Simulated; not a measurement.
# FeSnAg2S4, LDA +U with spin-orbit coupling: a self-consistent calculation at fixed positions

Program: an electronic-structure code (development build), plane waves with its own PAW datasets. The cell matches entry 1008963 of the Crystallography Open Database, at 1.027 times its volume per atom.

## Input

Lengths are in Å, energies in eV and positions fractional. Keys for the starting density, mixing and convergence are left out.

```yaml
crystal:
  lattice:
    - [0.0, 5.791231, 0.0]
    - [5.791231, 0.0, 0.0]
    - [2.895615, 2.895615, -5.52891]
  atoms:
    - { symbol: Fe, position: [0.0, 0.0, 0.0], spin: 4, spin_axis: [0.42086, 0.42086, -0.80359] }
    - { symbol: Sn, position: [0.5, 0.5, 0.0] }
    - { symbol: Ag, position: [0.25, 0.75, 0.5] }
    - { symbol: Ag, position: [0.75, 0.25, 0.5] }
    - { symbol: S, position: [0.377, 0.377, 0.736] }
    - { symbol: S, position: [0.623, 0.113, 0.264] }
    - { symbol: S, position: [0.887, 0.887, 0.736] }
    - { symbol: S, position: [0.113, 0.623, 0.264] }
kpoints:
  mp_grid: { grid: [4, 4, 3], shift: [0.0, 0.0, 0.0] }
magnetization:
  noncollinear: true
  spin_orbit: true
scf:
  occupations: { method: fermi_dirac }
hamiltonian:
  pseudopotentials: { kind: paw_fr }
  xc: lda
  hubbard:
    projectors: all-electron-ortho-atomic
    sites: [{ species: Fe, l: d, u_eff: 1.26 }]
basis:
  ecutwfc: 420
```

## Result

- Free energy: -28700.8558 eV per cell, -3587.6070 eV per atom (its zero depends on the PAW datasets)
- Energy extrapolated to zero smearing: -28700.8346 eV per cell
- Valence electrons: 92
- k-points at the start of the run: 26
- Spin: spinor wavefunctions
- Total spin moment of the cell: about (2.8, 2.8, 0.0) μB

Electrons near each atom are the smooth valence density's integral over a sphere (radii in Å: Fe 1.40, Sn 1.40, Ag 1.40, S 1.32). The spheres may overlap, only waves up to 11 Å⁻¹ are summed, and the values aren't ionic charges. The spin moments are the program's own, under a smooth weight round each atom that overlaps its neighbours', so an atom can show some of a neighbour's spin and they needn't add up to the total.

| Atom | Electrons | Spin moment (x, y, z), μB |
|---|---|---|
| Fe 1 | 15.09 | 2.26, 2.26, -0.01 |
| Sn 2 | 12.19 | 0.00, 0.00, 0.00 |
| Ag 3 | 18.25 | 0.03, 0.03, 0.00 |
| Ag 4 | 18.25 | 0.03, 0.03, 0.00 |
| S 5 | 5.34 | 0.05, 0.05, 0.00 |
| S 6 | 5.34 | 0.05, 0.05, 0.00 |
| S 7 | 5.34 | 0.05, 0.05, 0.00 |
| S 8 | 5.34 | 0.05, 0.05, 0.00 |

Eigenvalues of the Hubbard occupation matrices (spin and orbital together):

- Fe 1 3d: 0.13 0.15 0.15 0.23 0.85 0.98 0.99 0.99 0.99 1.00

Long-wave Fourier components of the smooth valence density, as its integral over the cell times exp(-iG·r), in electrons:

| h k l | d, Å | Re | Im |
|---|---|---|---|
| 0 0 1 | 5.529 | -9.26 | 0.00 |
| 0 1 0 | 5.130 | 3.17 | 0.00 |
| 1 0 0 | 5.130 | 3.17 | 0.00 |
| 0 1 1 | 5.130 | 3.17 | 0.00 |
| 1 0 1 | 5.130 | 3.17 | 0.00 |
| 1 -1 0 | 4.095 | -7.12 | 0.00 |
| 1 1 1 | 4.095 | -7.12 | 0.00 |
| 1 1 0 | 3.291 | 47.4 | 12.0 |
| 1 -1 1 | 3.291 | 47.4 | 12.0 |
| 1 -1 -1 | 3.291 | 47.4 | -12.0 |
| 1 1 2 | 3.291 | 47.4 | -12.0 |
| 0 1 -1 | 3.110 | 2.94 | 0.00 |
| 1 0 -1 | 3.110 | 2.94 | 0.00 |
| 0 1 2 | 3.110 | 2.94 | 0.00 |

This state isn't known to be the ground state.
